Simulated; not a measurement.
# Tl2H4Al4, PBE: a self-consistent calculation at fixed positions

Program: an electronic-structure code (development build), plane waves with its own PAW datasets. The cell is a known structure type with other elements put in, at an estimated volume. It was generated, and needn't be a real material.

## Input

Lengths are in Å, energies in eV and positions fractional. Keys for the starting density, mixing and convergence are left out.

```yaml
crystal:
  lattice:
    - [-0.100164, 0.0, 3.774515]
    - [6.282724, 0.0, 0.0]
    - [3.09128, 5.66987, 1.887258]
  atoms:
    - { symbol: Tl, position: [0.84746, 0.84746, 0.30508] }
    - { symbol: Tl, position: [0.15254, 0.15254, 0.69492] }
    - { symbol: H, position: [0.162532, 0.675914, 0.67609] }
    - { symbol: H, position: [0.838622, 0.352004, 0.32391] }
    - { symbol: H, position: [0.832, 0.5, 0.0] }
    - { symbol: Al, position: [0.489, 0.115, 0.0] }
    - { symbol: Al, position: [0.2154, 0.5994, 0.5592] }
    - { symbol: Al, position: [0.7746, 0.1586, 0.4408] }
    - { symbol: H, position: [0.25, 0.666, 0.0] }
    - { symbol: Al, position: [0.942, 0.687, 0.0] }
kpoints:
  mp_grid: { grid: [5, 4, 3], shift: [0.5, 0.5, 0.0] }
magnetization:
  spin_polarized: false
scf:
  occupations: { method: fermi_dirac, width: 0.0413 }
  lower_state_search: "off"
hamiltonian:
  pseudopotentials: { kind: paw }
  xc: pbe
basis:
  ecutwfc: 420
```

## Result

- Free energy: -25083.1979 eV per cell, -2508.3198 eV per atom (its zero depends on the PAW datasets)
- Energy extrapolated to zero smearing: -25083.1912 eV per cell
- Valence electrons: 42
- k-points at the start of the run: 30
- Spin: not polarised

Electrons near each atom are the smooth valence density's integral over a sphere (radii in Å: Tl 1.40, H 0.66, Al 1.40). The spheres may overlap, only waves up to 11 Å⁻¹ are summed, and the values aren't ionic charges.

| Atom | Electrons |
|---|---|
| Tl 1 | 11.82 |
| Tl 2 | 11.81 |
| H 3 | 0.94 |
| H 4 | 0.94 |
| H 5 | 0.85 |
| Al 6 | 2.03 |
| Al 7 | 2.98 |
| Al 8 | 2.98 |
| H 9 | 0.89 |
| Al 10 | 3.23 |

Long-wave Fourier components of the smooth valence density, as its integral over the cell times exp(-iG·r), in electrons:

| h k l | d, Å | Re | Im |
|---|---|---|---|
| 0 0 1 | 5.670 | -5.96 | 0.00 |
| 0 1 0 | 5.494 | 9.83 | 0.97 |
| 0 1 1 | 5.494 | 9.83 | 0.96 |
| 1 0 0 | 3.581 | 11.1 | 0.08 |
| 1 0 1 | 3.581 | 11.1 | 0.08 |
| 1 -1 0 | 3.274 | 10.6 | -0.62 |
| 0 1 2 | 3.239 | -13.3 | 1.27 |
| 0 1 -1 | 3.239 | -13.3 | 1.27 |
| 1 1 1 | 3.198 | 11.7 | -0.24 |
| 0 2 1 | 3.140 | 16.3 | -0.97 |
| 1 -1 1 | 2.835 | -4.51 | -1.23 |
| 1 -1 -1 | 2.835 | -4.52 | -1.22 |
| 0 0 2 | 2.835 | -8.06 | 0.00 |
| 1 1 2 | 2.785 | -3.26 | 0.49 |

This state isn't known to be the ground state.
